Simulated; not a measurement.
# O2S2U2, PBE: a self-consistent calculation at fixed positions

Program: an electronic-structure code (development build), plane waves with its own PAW datasets. The cell is a known structure type with other elements put in, at an estimated volume. It was generated, and needn't be a real material.

## Input

Lengths are in Å, energies in eV and positions fractional. Keys for the starting density, mixing and convergence are left out.

```yaml
crystal:
  lattice:
    - [3.821216, 0.0, 0.0]
    - [0.0, 3.821216, 0.0]
    - [0.0, 0.0, 6.835285]
  atoms:
    - { symbol: O, position: [0.0, 0.0, 0.0] }
    - { symbol: O, position: [0.5, 0.5, 0.0] }
    - { symbol: S, position: [0.0, 0.5, 0.627] }
    - { symbol: S, position: [0.5, 0.0, 0.373] }
    - { symbol: U, position: [0.0, 0.5, 0.192] }
    - { symbol: U, position: [0.5, 0.0, 0.808] }
kpoints:
  mp_grid: { grid: [5, 5, 3], shift: [0.0, 0.0, 0.5] }
magnetization:
  spin_polarized: false
scf:
  occupations: { method: fermi_dirac }
  lower_state_search: "off"
hamiltonian:
  pseudopotentials: { kind: paw }
  xc: pbe
basis:
  ecutwfc: 420
```

## Result

- Free energy: -31128.9249 eV per cell, -5188.1541 eV per atom (its zero depends on the PAW datasets)
- Energy extrapolated to zero smearing: -31128.6272 eV per cell
- Valence electrons: 52
- k-points at the start of the run: 12
- Spin: not polarised

Electrons near each atom are the smooth valence density's integral over a sphere (radii in Å: O 0.95, S 1.32, U 1.40). The spheres may overlap, only waves up to 11 Å⁻¹ are summed, and the values aren't ionic charges.

| Atom | Electrons |
|---|---|
| O 1 | 5.76 |
| O 2 | 5.76 |
| S 3 | 5.35 |
| S 4 | 5.35 |
| U 5 | 10.89 |
| U 6 | 10.89 |

Long-wave Fourier components of the smooth valence density, as the integral over the cell of the density times exp(-iG·r), in electrons:

| h k l | d, Å | Re | Im |
|---|---|---|---|
| 0 0 1 | 6.835 | 12.2 | 0.00 |
| 0 0 2 | 3.418 | -0.57 | 0.00 |
| 0 1 1 | 3.335 | 0.00 | 7.46 |
| 0 1 -1 | 3.335 | 0.00 | -7.46 |
| 1 0 1 | 3.335 | 0.00 | -7.46 |
| 1 0 -1 | 3.335 | 0.00 | 7.46 |
| 1 1 0 | 2.702 | -4.98 | 0.00 |
| 1 -1 0 | 2.702 | -4.98 | 0.00 |
| 0 1 2 | 2.547 | 0.00 | 9.15 |
| 0 1 -2 | 2.547 | 0.00 | -9.15 |
| 1 0 2 | 2.547 | 0.00 | -9.15 |
| 1 0 -2 | 2.547 | 0.00 | 9.15 |
| 1 1 1 | 2.513 | 7.58 | 0.00 |
| 1 1 -1 | 2.513 | 7.58 | 0.00 |

This state isn't known to be the ground state.
